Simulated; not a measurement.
# H6N4Li2, r2SCAN: a self-consistent calculation at fixed positions

Program: an electronic-structure code (development build), plane waves with its own PAW datasets. The cell is a known structure type with other elements put in, at an estimated volume. It was generated, and needn't be a real material.

## Input

Lengths are in Å, energies in eV and positions fractional. Keys for the starting density, mixing and convergence are left out.

```yaml
crystal:
  lattice:
    - [3.674778, 4.118544, 0.0]
    - [3.674778, -4.118544, 0.0]
    - [1.10365, 0.0, -2.983571]
  atoms:
    - { symbol: H, position: [0.225, 0.989, 0.996] }
    - { symbol: H, position: [0.011, 0.775, 0.004] }
    - { symbol: H, position: [0.775, 0.011, 0.004] }
    - { symbol: H, position: [0.989, 0.225, 0.996] }
    - { symbol: "N", position: [0.2066, 0.7934, 0.0] }
    - { symbol: "N", position: [0.7934, 0.2066, 0.0] }
    - { symbol: Li, position: [0.3474, 0.6526, 0.5] }
    - { symbol: Li, position: [0.6526, 0.3474, 0.5] }
    - { symbol: H, position: [0.237, 0.237, 0.369] }
    - { symbol: H, position: [0.763, 0.763, 0.631] }
    - { symbol: "N", position: [0.2857, 0.2857, 0.6048] }
    - { symbol: "N", position: [0.7143, 0.7143, 0.3952] }
kpoints:
  mp_grid: { grid: [4, 4, 6], shift: [0.0, 0.0, 0.0] }
magnetization:
  spin_polarized: false
scf:
  occupations: { method: fermi_dirac }
  lower_state_search: "off"
hamiltonian:
  pseudopotentials: { kind: paw }
  xc: r2scan
basis:
  ecutwfc: 500
```

## Result

- Free energy: -2040.5995 eV per cell, -170.0500 eV per atom (its zero depends on the PAW datasets)
- Energy extrapolated to zero smearing: -2040.5188 eV per cell
- Valence electrons: 32
- k-points at the start of the run: 34
- Spin: not polarised

Electrons near each atom are the smooth valence density's integral over a sphere (radii in Å: H 0.66, N 1.02, Li 1.40). The spheres may overlap, only waves up to 11 Å⁻¹ are summed, and the values aren't ionic charges.

| Atom | Electrons |
|---|---|
| H 1 | 0.89 |
| H 2 | 0.89 |
| H 3 | 0.89 |
| H 4 | 0.89 |
| N 5 | 5.03 |
| N 6 | 5.03 |
| Li 7 | 3.76 |
| Li 8 | 3.76 |
| H 9 | 1.14 |
| H 10 | 1.14 |
| N 11 | 4.89 |
| N 12 | 4.89 |

Long-wave Fourier components of the smooth valence density, as its integral over the cell times exp(-iG·r), in electrons:

| h k l | d, Å | Re | Im |
|---|---|---|---|
| 0 1 0 | 5.286 | -0.47 | 0.00 |
| 1 0 0 | 5.286 | -0.47 | 0.00 |
| 1 -1 0 | 4.119 | 1.27 | 0.00 |
| 1 1 0 | 3.446 | 4.27 | 0.00 |
| 0 0 1 | 2.984 | -0.88 | 0.00 |
| 0 1 1 | 2.957 | 9.64 | 0.00 |
| 1 0 1 | 2.957 | 9.64 | 0.00 |
| 1 1 1 | 2.784 | 6.69 | 0.00 |
| 0 2 0 | 2.643 | -12.9 | 0.00 |
| 2 0 0 | 2.643 | -12.9 | 0.00 |
| 1 -2 0 | 2.551 | -3.09 | 0.00 |
| 2 -1 0 | 2.551 | -3.09 | 0.00 |
| 1 -1 1 | 2.416 | -8.41 | 0.00 |
| 1 -1 -1 | 2.416 | -8.41 | 0.00 |

This state isn't known to be the ground state.
